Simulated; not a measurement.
# Rb2WNaF6, PBEsol: a self-consistent calculation at fixed positions

Program: an electronic-structure code (development build), plane waves with its own PAW datasets. The cell is a known structure type with other elements put in, then strained and with its atoms displaced. It was generated, and needn't be a real material.

## Input

Lengths are in Å, energies in eV and positions fractional. Keys for the starting density, mixing and convergence are left out.

```yaml
crystal:
  lattice:
    - [0.01304, 4.305278, 4.286807]
    - [4.326531, 0.015382, 4.284464]
    - [4.32549, 4.301895, 0.016423]
  atoms:
    - { symbol: Rb, position: [0.259368, 0.227423, 0.277719] }
    - { symbol: Rb, position: [0.737117, 0.762392, 0.72918] }
    - { symbol: W, position: [0.973436, 0.993226, 0.032899] }
    - { symbol: Na, position: [0.499032, 0.499546, 0.497283] }
    - { symbol: F, position: [0.786936, 0.209304, 0.20456] }
    - { symbol: F, position: [0.255831, 0.761442, 0.196335] }
    - { symbol: F, position: [0.22824, 0.760984, 0.743312] }
    - { symbol: F, position: [0.77757, 0.218888, 0.737047] }
    - { symbol: F, position: [0.241914, 0.24399, 0.7515] }
    - { symbol: F, position: [0.773573, 0.761178, 0.263858] }
kpoints:
  mp_grid: { grid: [4, 4, 4], shift: [0.0, 0.5, 0.0] }
magnetization:
  spin_polarized: false
scf:
  occupations: { method: fermi_dirac }
  lower_state_search: "off"
hamiltonian:
  pseudopotentials: { kind: paw }
  xc: pbesol
basis:
  ecutwfc: 420
```

## Result

- Free energy: -22973.5319 eV per cell, -2297.3532 eV per atom (its zero depends on the PAW datasets)
- Energy extrapolated to zero smearing: -22973.3484 eV per cell
- Valence electrons: 83
- k-points at the start of the run: 32
- Spin: not polarised

Electrons near each atom are the smooth valence density's integral over a sphere (radii in Å: Rb 1.40, W 1.40, Na 1.40, F 0.96). The spheres may overlap, only waves up to 11 Å⁻¹ are summed, and the values aren't ionic charges.

| Atom | Electrons |
|---|---|
| Rb 1 | 7.46 |
| Rb 2 | 7.47 |
| W 3 | 13.71 |
| Na 4 | 8.47 |
| F 5 | 6.94 |
| F 6 | 6.75 |
| F 7 | 6.68 |
| F 8 | 6.70 |
| F 9 | 6.69 |
| F 10 | 6.81 |

Long-wave Fourier components of the smooth valence density, as its integral over the cell times exp(-iG·r), in electrons:

| h k l | d, Å | Re | Im |
|---|---|---|---|
| 1 1 1 | 4.980 | 8.85 | 0.11 |
| 1 0 0 | 4.960 | 6.36 | 1.24 |
| 0 1 0 | 4.956 | 8.81 | 0.80 |
| 0 0 1 | 4.954 | 3.31 | -1.34 |
| 0 1 1 | 4.319 | 18.5 | -2.10 |
| 1 0 1 | 4.296 | 18.3 | -1.12 |
| 1 1 0 | 4.277 | 17.9 | 2.47 |
| 1 1 2 | 3.050 | 12.7 | -10.9 |
| 1 2 1 | 3.044 | 12.6 | 1.69 |
| 1 -1 0 | 3.042 | 12.6 | 3.71 |
| 2 1 1 | 3.038 | 11.7 | 4.56 |
| 1 0 -1 | 3.034 | 11.2 | 1.73 |
| 0 1 -1 | 3.025 | 11.4 | 2.62 |
| 1 2 2 | 2.607 | -1.13 | -3.35 |

This state isn't known to be the ground state.
